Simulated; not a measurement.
# Pr4I, PBE: a self-consistent calculation at fixed positions

Program: an electronic-structure code (development build), plane waves with its own PAW datasets. The system is an isolated atom, molecule or cluster in a periodic box.

## Input

Lengths are in Å, energies in eV and positions fractional. Keys for the starting density, mixing and convergence are left out.

```yaml
crystal:
  lattice:
    - [12.188402, 0.0, 0.0]
    - [0.0, 12.188402, 0.0]
    - [0.0, 0.0, 12.188402]
  atoms:
    - { symbol: Pr, position: [0.340983067, 0.340983067, 0.359514494] }
    - { symbol: Pr, position: [0.340983067, 0.659016933, 0.359514494] }
    - { symbol: I, position: [0.5, 0.5, 0.5] }
    - { symbol: Pr, position: [0.659016933, 0.340983067, 0.359514494] }
    - { symbol: Pr, position: [0.659016933, 0.659016933, 0.359514494] }
kpoints:
  mp_grid: { grid: [1, 1, 1], shift: [0.0, 0.0, 0.0] }
magnetization:
  spin_polarized: false
scf:
  occupations: { method: fermi_dirac }
  lower_state_search: "off"
hamiltonian:
  pseudopotentials: { kind: paw }
  xc: pbe
total_charge: -1
basis:
  ecutwfc: 420
```

## Result

- Free energy: -35240.3987 eV per cell, -7048.0797 eV per atom (its zero depends on the PAW datasets)
- Energy extrapolated to zero smearing: -35238.9489 eV per cell
- Valence electrons: 70
- k-points at the start of the run: 1
- Spin: not polarised

Electrons near each atom are the smooth valence density's integral over a sphere (radii in Å: Pr 1.40, I 1.40). The spheres may overlap, only waves up to 11 Å⁻¹ are summed, and the values aren't ionic charges.

| Atom | Electrons |
|---|---|
| Pr 1 | 10.40 |
| Pr 2 | 10.40 |
| I 3 | 15.14 |
| Pr 4 | 10.40 |
| Pr 5 | 10.40 |

Long-wave Fourier components of the smooth valence density, as its integral over the cell times exp(-iG·r), in electrons:

| h k l | d, Å | Re | Im |
|---|---|---|---|
| 0 0 1 | 12.188 | -47.6 | -38.1 |
| 0 1 0 | 12.188 | -43.1 | 0.00 |
| 1 0 0 | 12.188 | -43.1 | 0.00 |
| 0 1 1 | 8.618 | 31.6 | 19.3 |
| 0 1 -1 | 8.618 | 31.6 | -19.3 |
| 1 0 1 | 8.618 | 31.6 | 19.3 |
| 1 0 -1 | 8.618 | 31.6 | -19.3 |
| 1 1 0 | 8.618 | 29.3 | 0.00 |
| 1 -1 0 | 8.618 | 29.3 | 0.00 |
| 1 1 1 | 7.037 | -23.3 | -9.80 |
| 1 1 -1 | 7.037 | -23.3 | 9.80 |
| 1 -1 1 | 7.037 | -23.3 | -9.80 |
| 1 -1 -1 | 7.037 | -23.3 | 9.80 |
| 0 0 2 | 6.094 | 6.85 | 40.2 |

This state isn't known to be the ground state.
